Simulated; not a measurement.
# Si2Li2O6, a composed functional: a self-consistent calculation at fixed positions

Program: an electronic-structure code (development build), plane waves with its own PAW datasets. The cell is a known structure type with other elements put in, then strained and with its atoms displaced. It was generated, and needn't be a real material.

## Input

Lengths are in Å, energies in eV and positions fractional. Keys for the starting density, mixing and convergence are left out.

```yaml
crystal:
  lattice:
    - [2.251251, 3.959911, 0.021127]
    - [-2.343576, 4.013215, -0.000176]
    - [0.051762, -2.645793, 4.578341]
  atoms:
    - { symbol: Si, position: [0.33021, 0.364571, 0.024041] }
    - { symbol: Si, position: [0.646209, 0.675988, 0.982423] }
    - { symbol: Li, position: [0.165579, 0.099438, 0.417229] }
    - { symbol: Li, position: [0.852717, 0.873868, 0.590582] }
    - { symbol: O, position: [0.310944, 0.546181, 0.763211] }
    - { symbol: O, position: [0.923824, 0.313695, 0.799231] }
    - { symbol: O, position: [0.545101, 0.932661, 0.770146] }
    - { symbol: O, position: [0.698867, 0.451346, 0.200109] }
    - { symbol: O, position: [0.045409, 0.700606, 0.205261] }
    - { symbol: O, position: [0.441901, 0.036544, 0.200142] }
kpoints:
  mp_grid: { grid: [5, 5, 4], shift: [0.0, 0.5, 0.0] }
magnetization:
  spin_polarized: false
scf:
  occupations: { method: fermi_dirac }
  lower_state_search: "off"
hamiltonian:
  pseudopotentials: { kind: paw }
  xc: { exchange: r2scan, correlation: pbesol }
basis:
  ecutwfc: 500
```

## Result

- Free energy: -5118.8366 eV per cell, -511.8837 eV per atom (its zero depends on the PAW datasets)
- Energy extrapolated to zero smearing: -5118.6949 eV per cell
- Valence electrons: 50
- k-points at the start of the run: 51
- Spin: not polarised

Electrons near each atom are the smooth valence density's integral over a sphere (radii in Å: Si 1.40, Li 1.40, O 0.95). The spheres may overlap, only waves up to 11 Å⁻¹ are summed, and the values aren't ionic charges.

| Atom | Electrons |
|---|---|
| Si 1 | 6.46 |
| Si 2 | 8.08 |
| Li 3 | 3.64 |
| Li 4 | 3.67 |
| O 5 | 5.85 |
| O 6 | 5.87 |
| O 7 | 5.82 |
| O 8 | 5.89 |
| O 9 | 5.99 |
| O 10 | 5.91 |

Long-wave Fourier components of the smooth valence density, as its integral over the cell times exp(-iG·r), in electrons:

| h k l | d, Å | Re | Im |
|---|---|---|---|
| 0 0 1 | 4.585 | 7.72 | 0.40 |
| 0 1 0 | 3.854 | -2.21 | 1.59 |
| 1 1 -1 | 3.823 | -1.78 | -1.85 |
| 1 0 0 | 3.799 | -3.06 | 0.36 |
| 0 1 -1 | 3.479 | -6.11 | 0.25 |
| 1 1 0 | 3.457 | -4.97 | -1.41 |
| 1 0 -1 | 3.404 | -3.61 | 1.98 |
| 0 1 1 | 2.606 | -2.40 | -1.05 |
| 1 0 1 | 2.605 | -1.90 | 0.20 |
| 1 1 -2 | 2.597 | -3.29 | -0.52 |
| 1 2 -1 | 2.324 | -5.04 | 0.43 |
| 1 -1 0 | 2.297 | -6.56 | -0.74 |
| 0 0 2 | 2.293 | -16.8 | -2.72 |
| 2 1 -1 | 2.277 | -7.51 | -0.02 |

This state isn't known to be the ground state.
